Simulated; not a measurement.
# LiO2H2Cl, PBE: a self-consistent calculation at fixed positions

Program: an electronic-structure code (development build), plane waves with its own PAW datasets. The system is an isolated atom, molecule or cluster in a periodic box.

## Input

Lengths are in Å, energies in eV and positions fractional. Keys for the starting density, mixing and convergence are left out.

```yaml
crystal:
  lattice:
    - [10.550926, 0.0, 0.0]
    - [0.0, 13.148715, 0.0]
    - [0.0, 0.0, 12.263331]
  atoms:
    - { symbol: Li, position: [0.535550291, 0.506432315, 0.470781074] }
    - { symbol: O, position: [0.513062911, 0.632435559, 0.39552748] }
    - { symbol: H, position: [0.419967492, 0.663005419, 0.393040545] }
    - { symbol: O, position: [0.542170245, 0.365198178, 0.36946738] }
    - { symbol: H, position: [0.460002867, 0.336994581, 0.361324832] }
    - { symbol: Cl, position: [0.580032508, 0.492996589, 0.638675168] }
kpoints:
  mp_grid: { grid: [1, 1, 1], shift: [0.0, 0.0, 0.0] }
magnetization:
  spin_polarized: false
scf:
  occupations: { method: gaussian, width: 0.0257 }
  lower_state_search: "off"
hamiltonian:
  pseudopotentials: { kind: paw }
  xc: pbe
basis:
  ecutwfc: 420
```

## Result

- Free energy: -2447.1698 eV per cell, -407.8616 eV per atom (its zero depends on the PAW datasets)
- Energy extrapolated to zero smearing: -2447.1558 eV per cell
- Valence electrons: 24
- k-points at the start of the run: 1
- Spin: not polarised

Electrons near each atom are the smooth valence density's integral over a sphere (radii in Å: Li 1.40, O 0.95, H 0.66, Cl 1.28). The spheres may overlap, only waves up to 11 Å⁻¹ are summed, and the values aren't ionic charges.

| Atom | Electrons |
|---|---|
| Li 1 | 3.14 |
| O 2 | 5.52 |
| H 3 | 0.84 |
| O 4 | 5.58 |
| H 5 | 1.11 |
| Cl 6 | 6.02 |

Long-wave Fourier components of the smooth valence density, as its integral over the cell times exp(-iG·r), in electrons:

| h k l | d, Å | Re | Im |
|---|---|---|---|
| 0 1 0 | 13.149 | -18.5 | -0.25 |
| 0 0 1 | 12.263 | -17.1 | -4.53 |
| 1 0 0 | 10.551 | -21.8 | 5.45 |
| 0 1 1 | 8.968 | 12.8 | 0.89 |
| 0 1 -1 | 8.968 | 13.6 | -1.80 |
| 1 1 0 | 8.229 | 17.8 | -4.68 |
| 1 -1 0 | 8.229 | 15.6 | -4.89 |
| 1 0 1 | 7.998 | 14.5 | 1.27 |
| 1 0 -1 | 7.998 | 16.8 | -8.57 |
| 1 1 1 | 6.833 | -10.9 | 1.24 |
| 1 1 -1 | 6.833 | -14.4 | 6.22 |
| 1 -1 1 | 6.833 | -10.2 | 1.39 |
| 1 -1 -1 | 6.833 | -12.3 | 3.99 |
| 0 2 0 | 6.574 | 6.60 | 0.33 |

This state isn't known to be the ground state.
